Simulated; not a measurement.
# PtDy2Si4Ge6, r2SCAN: a self-consistent calculation at fixed positions

Program: an electronic-structure code (development build), plane waves with its own PAW datasets. The cell is a known structure type with other elements put in, then strained and with its atoms displaced. It was generated, and needn't be a real material.

## Input

Lengths are in Å, energies in eV and positions fractional. Keys for the starting density, mixing and convergence are left out.

```yaml
crystal:
  lattice:
    - [2.199442, 3.826182, -0.010309]
    - [-2.150525, 3.79794, 0.023091]
    - [-0.152155, -2.51136, 17.79812]
  atoms:
    - { symbol: Pt, position: [0.020386, 0.002407, 0.994168] }
    - { symbol: Dy, position: [0.432651, 0.432126, 0.306814] }
    - { symbol: Dy, position: [0.543546, 0.578001, 0.692181] }
    - { symbol: Si, position: [0.226837, 0.099986, 0.404891] }
    - { symbol: Si, position: [0.889232, 0.846531, 0.598111] }
    - { symbol: Si, position: [0.755588, 0.797929, 0.208658] }
    - { symbol: Si, position: [0.211772, 0.280464, 0.805236] }
    - { symbol: Ge, position: [0.830969, 0.812053, 0.434604] }
    - { symbol: Ge, position: [0.182363, 0.129215, 0.551476] }
    - { symbol: Ge, position: [0.67887, 0.656415, 0.044527] }
    - { symbol: Ge, position: [0.316916, 0.323738, 0.97072] }
    - { symbol: Ge, position: [0.02337, 0.128513, 0.14482] }
    - { symbol: Ge, position: [0.954973, 0.922335, 0.844164] }
kpoints:
  mp_grid: { grid: [5, 5, 1], shift: [0.5, 0.0, 0.5] }
magnetization:
  spin_polarized: false
scf:
  occupations: { method: fermi_dirac, width: 0.0203 }
  lower_state_search: standard
hamiltonian:
  pseudopotentials: { kind: paw }
  xc: r2scan
basis:
  ecutwfc: 500
```

## Result

- Free energy: -62136.8769 eV per cell, -4779.7598 eV per atom (its zero depends on the PAW datasets)
- Energy extrapolated to zero smearing: -62136.8405 eV per cell
- Valence electrons: 158
- k-points at the start of the run: 13
- Spin: not polarised

Electrons near each atom are the smooth valence density's integral over a sphere (radii in Å: Pt 1.40, Dy 1.40, Si 1.40, Ge 1.40). The spheres may overlap, only waves up to 11 Å⁻¹ are summed, and the values aren't ionic charges.

| Atom | Electrons |
|---|---|
| Pt 1 | 17.22 |
| Dy 2 | 17.81 |
| Dy 3 | 17.78 |
| Si 4 | 3.33 |
| Si 5 | 3.20 |
| Si 6 | 3.09 |
| Si 7 | 3.17 |
| Ge 8 | 12.91 |
| Ge 9 | 12.82 |
| Ge 10 | 12.89 |
| Ge 11 | 12.96 |
| Ge 12 | 12.74 |
| Ge 13 | 12.84 |

Long-wave Fourier components of the smooth valence density, as its integral over the cell times exp(-iG·r), in electrons:

| h k l | d, Å | Re | Im |
|---|---|---|---|
| 0 0 1 | 17.801 | 17.1 | -1.29 |
| 0 0 2 | 8.900 | 20.5 | 0.43 |
| 0 0 3 | 5.934 | 27.0 | -4.06 |
| 0 0 4 | 4.450 | 13.7 | -2.74 |
| 1 1 -1 | 3.801 | 4.11 | -7.19 |
| 1 0 0 | 3.786 | 9.61 | -3.44 |
| 1 1 0 | 3.775 | 19.2 | -3.99 |
| 1 0 -1 | 3.767 | 15.6 | -0.28 |
| 0 1 0 | 3.752 | 7.45 | -0.22 |
| 0 1 -1 | 3.713 | 18.3 | -8.84 |
| 1 1 -2 | 3.662 | 22.5 | -4.40 |
| 1 0 1 | 3.643 | 15.6 | 1.27 |
| 0 1 1 | 3.631 | -1.08 | -2.17 |
| 1 1 1 | 3.594 | 18.9 | 2.38 |

This state isn't known to be the ground state.
